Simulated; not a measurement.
# F2S2Mo2, CAM-B3LYP: a self-consistent calculation at fixed positions

Program: an electronic-structure code (development build), plane waves with its own PAW datasets. The cell is a known structure type with other elements put in, at an estimated volume. It was generated, and needn't be a real material.

## Input

Lengths are in Å, energies in eV and positions fractional. Keys for the starting density, mixing and convergence are left out.

```yaml
crystal:
  lattice:
    - [3.623641, 0.0, 0.0]
    - [0.0, 3.623641, 0.0]
    - [0.0, 0.0, 6.306716]
  atoms:
    - { symbol: F, position: [0.75, 0.25, 0.0] }
    - { symbol: F, position: [0.25, 0.75, 0.0] }
    - { symbol: S, position: [0.25, 0.25, 0.648] }
    - { symbol: S, position: [0.75, 0.75, 0.352] }
    - { symbol: Mo, position: [0.25, 0.25, 0.2316], spin: 2.0 }
    - { symbol: Mo, position: [0.75, 0.75, 0.7684], spin: -2.0 }
kpoints:
  mp_grid: { grid: [5, 5, 3], shift: [0, 0, 0] }
magnetization:
  spin_polarized: true
scf:
  occupations: { method: fermi_dirac }
hamiltonian:
  pseudopotentials: { kind: paw }
  xc: cam_b3lyp
basis:
  ecutwfc: 420
```

## Result

- Free energy: -13375.9693 eV per cell, -2229.3282 eV per atom (its zero depends on the PAW datasets)
- Energy extrapolated to zero smearing: -13375.9659 eV per cell
- Valence electrons: 54
- k-points at the start of the run: 12
- Spin: collinear
- Total spin moment of the cell: about -0.1 μB

Electrons near each atom are the smooth valence density's integral over a sphere (radii in Å: F 0.96, S 1.32, Mo 1.40). The spheres may overlap, only waves up to 11 Å⁻¹ are summed, and the values aren't ionic charges. The spin moments are the program's own, from other spheres that don't overlap.

| Atom | Electrons | Spin moment, μB |
|---|---|---|
| F 1 | 6.80 | 0.00 |
| F 2 | 6.80 | 0.00 |
| S 3 | 5.47 | -0.06 |
| S 4 | 5.46 | 0.01 |
| Mo 5 | 12.23 | 2.08 |
| Mo 6 | 12.23 | -2.10 |

Long-wave Fourier components of the smooth valence density, as its integral over the cell times exp(-iG·r), in electrons:

| h k l | d, Å | Re | Im |
|---|---|---|---|
| 0 0 1 | 6.307 | 9.92 | 0.01 |
| 0 0 2 | 3.153 | -6.15 | -0.01 |
| 0 1 1 | 3.142 | -11.3 | 0.01 |
| 0 1 -1 | 3.142 | 11.3 | 0.01 |
| 1 0 1 | 3.142 | -11.3 | 0.01 |
| 1 0 -1 | 3.142 | 11.3 | 0.01 |
| 1 1 0 | 2.562 | -6.58 | 0.00 |
| 1 -1 0 | 2.562 | 6.58 | 0.00 |
| 0 1 2 | 2.379 | -5.58 | 0.00 |
| 0 1 -2 | 2.379 | 5.58 | 0.00 |
| 1 0 2 | 2.379 | -5.58 | 0.00 |
| 1 0 -2 | 2.379 | 5.58 | 0.00 |
| 1 1 1 | 2.374 | 10.1 | 0.00 |
| 1 1 -1 | 2.374 | 10.1 | 0.00 |

This state isn't known to be the ground state.
